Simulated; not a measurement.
# Li4In4S8, PBE: a self-consistent calculation at fixed positions

Program: an electronic-structure code (development build), plane waves with its own PAW datasets. The cell is strained, with displaced atoms. It was generated, and needn't be a real material.

## Input

Lengths are in Å, energies in eV and positions fractional. Keys for the starting density, mixing and convergence are left out.

```yaml
crystal:
  lattice:
    - [6.58598, -0.067248, 0.069421]
    - [-0.071538, 6.881508, 0.00103]
    - [0.086321, 0.001204, 8.11638]
  atoms:
    - { symbol: Li, position: [0.563965, 0.11947, 0.399791] }
    - { symbol: Li, position: [0.600217, 0.594342, 0.131085] }
    - { symbol: Li, position: [0.053792, 0.891826, 0.613235] }
    - { symbol: Li, position: [0.092571, 0.411817, 0.894721] }
    - { symbol: In, position: [0.073332, 0.419356, 0.402573] }
    - { symbol: In, position: [0.028833, 0.899195, 0.118464] }
    - { symbol: In, position: [0.558561, 0.563127, 0.640194] }
    - { symbol: In, position: [0.550217, 0.086348, 0.874679] }
    - { symbol: S, position: [0.182689, 0.580882, 0.159636] }
    - { symbol: S, position: [0.182414, 0.104763, 0.436472] }
    - { symbol: S, position: [0.682239, 0.413837, 0.878847] }
    - { symbol: S, position: [0.713895, 0.924092, 0.632998] }
    - { symbol: S, position: [0.696309, 0.452879, 0.376923] }
    - { symbol: S, position: [0.703723, 0.962337, 0.119652] }
    - { symbol: S, position: [0.149492, 0.5954, 0.657629] }
    - { symbol: S, position: [0.167001, 0.085353, 0.85707] }
kpoints:
  mp_grid: { grid: [3, 3, 3], shift: [0.0, 0.0, 0.0] }
magnetization:
  spin_polarized: false
scf:
  occupations: { method: gaussian, width: 0.1711 }
  lower_state_search: "off"
hamiltonian:
  pseudopotentials: { kind: paw }
  xc: pbe
basis:
  ecutwfc: 420
```

## Result

- Free energy: -30439.4186 eV per cell, -1902.4637 eV per atom (its zero depends on the PAW datasets)
- Energy extrapolated to zero smearing: -30439.4186 eV per cell
- Valence electrons: 112
- k-points at the start of the run: 14
- Spin: not polarised

Electrons near each atom are the smooth valence density's integral over a sphere (radii in Å: Li 1.40, In 1.40, S 1.32). The spheres may overlap, only waves up to 11 Å⁻¹ are summed, and the values aren't ionic charges.

| Atom | Electrons |
|---|---|
| Li 1 | 2.67 |
| Li 2 | 2.73 |
| Li 3 | 3.37 |
| Li 4 | 2.87 |
| In 5 | 11.68 |
| In 6 | 11.55 |
| In 7 | 11.47 |
| In 8 | 11.56 |
| S 9 | 5.40 |
| S 10 | 5.37 |
| S 11 | 5.44 |
| S 12 | 5.32 |
| S 13 | 5.40 |
| S 14 | 5.54 |
| S 15 | 5.37 |
| S 16 | 5.29 |

Long-wave Fourier components of the smooth valence density, as the integral over the cell of the density times exp(-iG·r), in electrons:

| h k l | d, Å | Re | Im |
|---|---|---|---|
| 0 0 1 | 8.115 | -1.86 | 4.97 |
| 0 1 0 | 6.880 | -1.90 | -1.31 |
| 1 0 0 | 6.584 | 3.51 | 2.20 |
| 0 1 1 | 5.250 | 22.2 | 3.03 |
| 0 1 -1 | 5.246 | 18.0 | 0.74 |
| 1 0 1 | 5.167 | -7.26 | -16.2 |
| 1 0 -1 | 5.061 | 3.32 | 22.8 |
| 1 -1 0 | 4.807 | 2.44 | -1.95 |
| 1 1 0 | 4.709 | -0.29 | 6.45 |
| 1 -1 1 | 4.163 | -1.68 | -7.56 |
| 1 -1 -1 | 4.109 | -5.77 | -8.66 |
| 1 1 1 | 4.101 | 7.75 | 11.7 |
| 0 0 2 | 4.058 | 2.22 | -0.94 |
| 1 1 -1 | 4.045 | 2.52 | 10.6 |

This state isn't known to be the ground state.
